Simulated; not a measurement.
# Co3Al3Li3, PBE: a self-consistent calculation at fixed positions

Program: an electronic-structure code (development build), plane waves with its own PAW datasets. The cell is a known structure type with other elements put in, then strained and with its atoms displaced. It was generated, and needn't be a real material.

## Input

Lengths are in Å, energies in eV and positions fractional. Keys for the starting density, mixing and convergence are left out.

```yaml
crystal:
  lattice:
    - [6.158066, 0.10581, -0.022701]
    - [-2.987399, 5.069207, 0.070331]
    - [-0.013079, 0.039238, 3.613485]
  atoms:
    - { symbol: Co, position: [0.00135, 0.017755, 0.478847] }
    - { symbol: Al, position: [0.257877, 0.012345, 0.994582] }
    - { symbol: Al, position: [0.764358, 0.761166, 0.997873] }
    - { symbol: Al, position: [0.996272, 0.245149, 0.98684] }
    - { symbol: Co, position: [0.334163, 0.668845, 0.02166] }
    - { symbol: Co, position: [0.662509, 0.332834, 0.013255] }
    - { symbol: Li, position: [0.549043, 0.002794, 0.483623] }
    - { symbol: Li, position: [0.439512, 0.437722, 0.494647] }
    - { symbol: Li, position: [0.003007, 0.546713, 0.501466] }
kpoints:
  mp_grid: { grid: [4, 4, 5], shift: [0.5, 0.0, 0.0] }
magnetization:
  spin_polarized: false
scf:
  occupations: { method: fermi_dirac }
  lower_state_search: "off"
hamiltonian:
  pseudopotentials: { kind: paw }
  xc: pbe
basis:
  ecutwfc: 420
```

## Result

- Free energy: -17603.5532 eV per cell, -1955.9504 eV per atom (its zero depends on the PAW datasets)
- Energy extrapolated to zero smearing: -17603.4643 eV per cell
- Valence electrons: 69
- k-points at the start of the run: 40
- Spin: not polarised

Electrons near each atom are the smooth valence density's integral over a sphere (radii in Å: Co 1.39, Al 1.40, Li 1.40). The spheres may overlap, only waves up to 11 Å⁻¹ are summed, and the values aren't ionic charges.

| Atom | Electrons |
|---|---|
| Co 1 | 17.14 |
| Al 2 | 2.60 |
| Al 3 | 2.59 |
| Al 4 | 2.74 |
| Co 5 | 16.69 |
| Co 6 | 16.78 |
| Li 7 | 3.16 |
| Li 8 | 3.15 |
| Li 9 | 3.14 |

Long-wave Fourier components of the smooth valence density, as its integral over the cell times exp(-iG·r), in electrons:

| h k l | d, Å | Re | Im |
|---|---|---|---|
| 1 0 0 | 5.359 | -0.70 | -0.47 |
| 1 -1 0 | 5.195 | -0.33 | 1.31 |
| 0 1 0 | 5.119 | -0.11 | -2.04 |
| 0 0 1 | 3.613 | 10.3 | -5.00 |
| 2 -1 0 | 3.078 | 35.8 | 0.89 |
| 1 1 0 | 3.030 | 35.2 | 0.13 |
| 1 0 1 | 3.002 | -23.8 | 0.23 |
| 1 -1 -1 | 2.991 | -23.3 | -1.38 |
| 1 0 -1 | 2.989 | -22.7 | 0.19 |
| 0 1 1 | 2.983 | -22.1 | 1.08 |
| 1 -1 1 | 2.941 | -21.6 | -1.78 |
| 1 -2 0 | 2.941 | 34.9 | 4.56 |
| 0 1 -1 | 2.921 | -22.7 | 2.01 |
| 2 0 0 | 2.679 | 4.97 | -0.20 |

This state isn't known to be the ground state.
